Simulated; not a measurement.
# Sn2Ni2Co2, a composed functional: a self-consistent calculation at fixed positions

Program: an electronic-structure code (development build), plane waves with its own PAW datasets. The cell is strained, with displaced atoms. It was generated, and needn't be a real material.

## Input

Lengths are in Å, energies in eV and positions fractional. Keys for the starting density, mixing and convergence are left out.

```yaml
crystal:
  lattice:
    - [2.109052, 3.49471, 0.004195]
    - [-2.003306, 3.433658, -0.059714]
    - [0.080786, -0.040519, 5.284847]
  atoms:
    - { symbol: Sn, position: [0.335014, 0.306246, 0.205229] }
    - { symbol: Sn, position: [0.619617, 0.668474, 0.738697] }
    - { symbol: Ni, position: [0.330529, 0.301263, 0.761858] }
    - { symbol: Ni, position: [0.674265, 0.688186, 0.280162] }
    - { symbol: Co, position: [0.990407, 0.018339, 0.043598] }
    - { symbol: Co, position: [0.01259, 0.003152, 0.459168] }
kpoints:
  mp_grid: { grid: [5, 5, 4], shift: [0.5, 0.0, 0.0] }
magnetization:
  spin_polarized: false
scf:
  occupations: { method: fermi_dirac, width: 0.0228 }
  lower_state_search: "off"
hamiltonian:
  pseudopotentials: { kind: paw }
  xc: { exchange: pbe, correlation: none }
basis:
  ecutwfc: 420
```

## Result

- Free energy: -33685.6621 eV per cell, -5614.2770 eV per atom (its zero depends on the PAW datasets)
- Energy extrapolated to zero smearing: -33685.6578 eV per cell
- Valence electrons: 98
- k-points at the start of the run: 51
- Spin: not polarised

Electrons near each atom are the smooth valence density's integral over a sphere (radii in Å: Sn 1.40, Ni 1.38, Co 1.39). The spheres may overlap, only waves up to 11 Å⁻¹ are summed, and the values aren't ionic charges.

| Atom | Electrons |
|---|---|
| Sn 1 | 13.02 |
| Sn 2 | 12.83 |
| Ni 3 | 18.36 |
| Ni 4 | 18.42 |
| Co 5 | 17.18 |
| Co 6 | 17.05 |

Long-wave Fourier components of the smooth valence density, as its integral over the cell times exp(-iG·r), in electrons:

| h k l | d, Å | Re | Im |
|---|---|---|---|
| 0 0 1 | 5.282 | 0.44 | -7.37 |
| 1 0 0 | 3.582 | 1.87 | -1.73 |
| 0 1 0 | 3.488 | 9.25 | -2.81 |
| 1 1 0 | 3.463 | -0.26 | -4.23 |
| 1 0 1 | 2.991 | 11.4 | -12.9 |
| 0 1 -1 | 2.958 | -10.5 | -0.03 |
| 1 0 -1 | 2.939 | -11.6 | 5.18 |
| 1 1 -1 | 2.918 | 6.54 | 9.58 |
| 1 1 1 | 2.874 | -7.16 | 1.38 |
| 0 1 1 | 2.865 | 10.5 | -13.9 |
| 0 0 2 | 2.641 | -17.6 | 1.39 |
| 1 0 2 | 2.145 | 30.6 | -0.33 |
| 0 1 -2 | 2.142 | 34.1 | 0.20 |
| 1 1 -2 | 2.117 | 31.9 | 2.12 |

This state isn't known to be the ground state.
